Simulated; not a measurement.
# Ca2H2Cl2, PBE: a self-consistent calculation at fixed positions

Program: an electronic-structure code (development build), plane waves with its own PAW datasets. The cell is strained, with displaced atoms. It was generated, and needn't be a real material.

## Input

Lengths are in Å, energies in eV and positions fractional. Keys for the starting density, mixing and convergence are left out.

```yaml
crystal:
  lattice:
    - [3.7088, -0.035185, -0.018086]
    - [-0.035185, 3.687467, -0.014656]
    - [-0.032223, -0.026111, 6.666191]
  atoms:
    - { symbol: Ca, position: [0.055224, 0.488355, 0.145268] }
    - { symbol: Ca, position: [0.551851, 0.007933, 0.857957] }
    - { symbol: H, position: [0.001039, 0.961686, 0.9939] }
    - { symbol: H, position: [0.493254, 0.45225, 0.99431] }
    - { symbol: Cl, position: [0.042468, 0.449074, 0.68174] }
    - { symbol: Cl, position: [0.494316, 0.981751, 0.285624] }
kpoints:
  mp_grid: { grid: [5, 5, 3], shift: [0.0, 0.0, 0.5] }
magnetization:
  spin_polarized: false
scf:
  occupations: { method: fermi_dirac, width: 0.0567 }
  lower_state_search: "off"
hamiltonian:
  pseudopotentials: { kind: paw }
  xc: pbe
basis:
  ecutwfc: 420
```

## Result

- Free energy: -5831.9090 eV per cell, -971.9848 eV per atom (its zero depends on the PAW datasets)
- Energy extrapolated to zero smearing: -5831.9090 eV per cell
- Valence electrons: 36
- k-points at the start of the run: 38
- Spin: not polarised

Electrons near each atom are the smooth valence density's integral over a sphere (radii in Å: Ca 1.40, H 0.66, Cl 1.28). The spheres may overlap, only waves up to 11 Å⁻¹ are summed, and the values aren't ionic charges.

| Atom | Electrons |
|---|---|
| Ca 1 | 8.71 |
| Ca 2 | 8.73 |
| H 3 | 0.76 |
| H 4 | 0.77 |
| Cl 5 | 6.27 |
| Cl 6 | 6.32 |

Long-wave Fourier components of the smooth valence density, as its integral over the cell times exp(-iG·r), in electrons:

| h k l | d, Å | Re | Im |
|---|---|---|---|
| 0 0 1 | 6.666 | 8.73 | -0.41 |
| 1 0 0 | 3.708 | -0.20 | -1.55 |
| 0 1 0 | 3.687 | 0.23 | -1.77 |
| 0 0 2 | 3.333 | -7.31 | -1.14 |
| 1 0 -1 | 3.254 | 1.49 | 1.95 |
| 0 1 -1 | 3.237 | -0.67 | -2.26 |
| 1 0 1 | 3.227 | -3.14 | -1.21 |
| 0 1 1 | 3.215 | 2.26 | 2.10 |
| 1 -1 0 | 2.640 | -13.2 | 4.84 |
| 1 1 0 | 2.590 | -13.4 | 2.96 |
| 1 0 -2 | 2.491 | 4.04 | 12.3 |
| 0 1 -2 | 2.482 | 0.34 | -11.8 |
| 1 0 2 | 2.467 | -2.97 | -11.0 |
| 0 1 2 | 2.463 | -1.33 | 12.4 |

This state isn't known to be the ground state.
